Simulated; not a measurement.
# O4Rb2Sm2, PBE: a self-consistent calculation at fixed positions

Program: an electronic-structure code (development build), plane waves with its own PAW datasets. The cell matches entry 1534330 of the Crystallography Open Database, at 0.974 times its volume per atom.

## Input

Lengths are in Å, energies in eV and positions fractional. Keys for the starting density, mixing and convergence are left out.

```yaml
crystal:
  lattice:
    - [3.56346006, 2.05737035, 12.91899485]
    - [-1.78173003, 1.02868518, 6.45949743]
    - [0.0, -2.05736044, 6.45949743]
  atoms:
    - { symbol: O, position: [0.11, 0.22, 0.22] }
    - { symbol: O, position: [0.61, 0.22, 0.22] }
    - { symbol: O, position: [0.39, 0.78, 0.78] }
    - { symbol: O, position: [0.89, 0.78, 0.78] }
    - { symbol: Rb, position: [0.0, 0.0, 0.0] }
    - { symbol: Rb, position: [0.5, 0.0, 0.0] }
    - { symbol: Sm, position: [0.25, 0.5, 0.5] }
    - { symbol: Sm, position: [0.75, 0.5, 0.5] }
kpoints:
  mp_grid: { grid: [3, 6, 6], shift: [0.5, 0.5, 0.5] }
magnetization:
  spin_polarized: true
scf:
  occupations: { method: fermi_dirac, width: 0.0458 }
hamiltonian:
  pseudopotentials: { kind: paw }
  xc: pbe
basis:
  ecutwfc: 420
```

## Result

- Free energy: -25302.3372 eV per cell, -3162.7922 eV per atom (its zero depends on the PAW datasets)
- Energy extrapolated to zero smearing: -25302.3169 eV per cell
- Valence electrons: 74
- k-points at the start of the run: 54 (the crystal's symmetry wasn't imposed)
- Spin: collinear
- Total spin moment of the cell: about 10.0 μB

Electrons near each atom are the smooth valence density's integral over a sphere (radii in Å: O 0.95, Rb 1.40, Sm 1.40). The spheres may overlap, only waves up to 11 Å⁻¹ are summed, and the values aren't ionic charges. The spin moments are the program's own, from other spheres that don't overlap.

| Atom | Electrons | Spin moment, μB |
|---|---|---|
| O 1 | 5.67 | -0.08 |
| O 2 | 5.67 | -0.09 |
| O 3 | 5.67 | -0.08 |
| O 4 | 5.67 | -0.09 |
| Rb 5 | 7.51 | 0.00 |
| Rb 6 | 7.51 | 0.00 |
| Sm 7 | 13.94 | 4.92 |
| Sm 8 | 13.94 | 4.93 |

Long-wave Fourier components of the smooth valence density, as the integral over the cell of the density times exp(-iG·r), in electrons:

| h k l | d, Å | Re | Im |
|---|---|---|---|
| 2 1 1 | 6.460 | -25.1 | 0.00 |
| 4 2 2 | 3.230 | 19.4 | 0.00 |
| 0 1 0 | 3.048 | -5.62 | 0.00 |
| 2 0 0 | 3.048 | -5.62 | 0.00 |
| 0 0 1 | 3.048 | -5.62 | 0.00 |
| 2 0 1 | 2.941 | 8.36 | 0.00 |
| 0 1 1 | 2.941 | 8.36 | 0.00 |
| 2 1 0 | 2.941 | 8.36 | 0.00 |
| 2 2 1 | 2.603 | 33.9 | 0.00 |
| 4 1 1 | 2.603 | 33.9 | 0.00 |
| 2 1 2 | 2.603 | 33.9 | 0.00 |
| 4 2 1 | 2.414 | 4.43 | 0.00 |
| 2 2 2 | 2.414 | 4.44 | 0.00 |
| 4 1 2 | 2.414 | 4.43 | 0.00 |

This state isn't known to be the ground state. An open f shell has many self-consistent states, and a run often ends in a higher one.
